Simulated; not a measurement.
# Ni2Se2Tl, a composed functional: a self-consistent calculation at fixed positions

Program: an electronic-structure code (development build), plane waves with its own PAW datasets. The cell is strained, with displaced atoms. It was generated, and needn't be a real material.

## Input

Lengths are in Å, energies in eV and positions fractional. Keys for the starting density, mixing and convergence are left out.

```yaml
crystal:
  lattice:
    - [0.007205, 3.824072, 0.044455]
    - [3.820236, 0.007205, -0.063771]
    - [2.024322, 1.838539, -6.850356]
  atoms:
    - { symbol: Ni, position: [0.789052, 0.274058, 0.489815] }
    - { symbol: Ni, position: [0.239171, 0.75459, 0.498985] }
    - { symbol: Se, position: [0.359758, 0.358188, 0.269662] }
    - { symbol: Se, position: [0.672108, 0.658003, 0.693988] }
    - { symbol: Tl, position: [0.984402, 0.982395, 0.008869] }
kpoints:
  mp_grid: { grid: [5, 5, 3], shift: [0.5, 0.0, 0.0] }
magnetization:
  spin_polarized: false
scf:
  occupations: { method: fermi_dirac }
  lower_state_search: "off"
hamiltonian:
  pseudopotentials: { kind: paw }
  xc:
    exchange: { pbe: { weight: 1.0, kappa: 0.963, mu: 0.2456 } }
    correlation: { pbe: { weight: 1.0, beta: 0.0664 } }
basis:
  ecutwfc: 420
```

## Result

- Free energy: -34168.0577 eV per cell, -6833.6115 eV per atom (its zero depends on the PAW datasets)
- Energy extrapolated to zero smearing: -34167.9660 eV per cell
- Valence electrons: 81
- k-points at the start of the run: 38
- Spin: not polarised

Electrons near each atom are the smooth valence density's integral over a sphere (radii in Å: Ni 1.38, Se 1.40, Tl 1.40). The spheres may overlap, only waves up to 11 Å⁻¹ are summed, and the values aren't ionic charges.

| Atom | Electrons |
|---|---|
| Ni 1 | 17.77 |
| Ni 2 | 17.79 |
| Se 3 | 15.11 |
| Se 4 | 15.20 |
| Tl 5 | 11.16 |

Long-wave Fourier components of the smooth valence density, as the integral over the cell of the density times exp(-iG·r), in electrons:

| h k l | d, Å | Re | Im |
|---|---|---|---|
| 0 0 1 | 6.837 | -29.5 | -2.60 |
| 0 1 1 | 3.710 | -6.50 | -0.58 |
| 1 0 0 | 3.704 | -0.58 | 1.75 |
| 1 0 1 | 3.660 | -12.0 | 0.33 |
| 0 1 0 | 3.647 | -7.85 | 1.78 |
| 0 0 2 | 3.418 | 16.1 | -3.59 |
| 0 1 2 | 2.976 | 25.7 | 3.40 |
| 1 0 -1 | 2.963 | 21.5 | -2.64 |
| 1 0 2 | 2.897 | 27.7 | 2.23 |
| 0 1 -1 | 2.881 | 28.1 | -2.42 |
| 1 1 1 | 2.708 | 1.10 | 3.82 |
| 1 -1 0 | 2.696 | 0.64 | -1.11 |
| 1 -1 -1 | 2.542 | 25.2 | 0.27 |
| 1 1 2 | 2.524 | 27.6 | -2.28 |

This state isn't known to be the ground state. Spin polarisation was switched off, and a magnetic state may lie much lower.
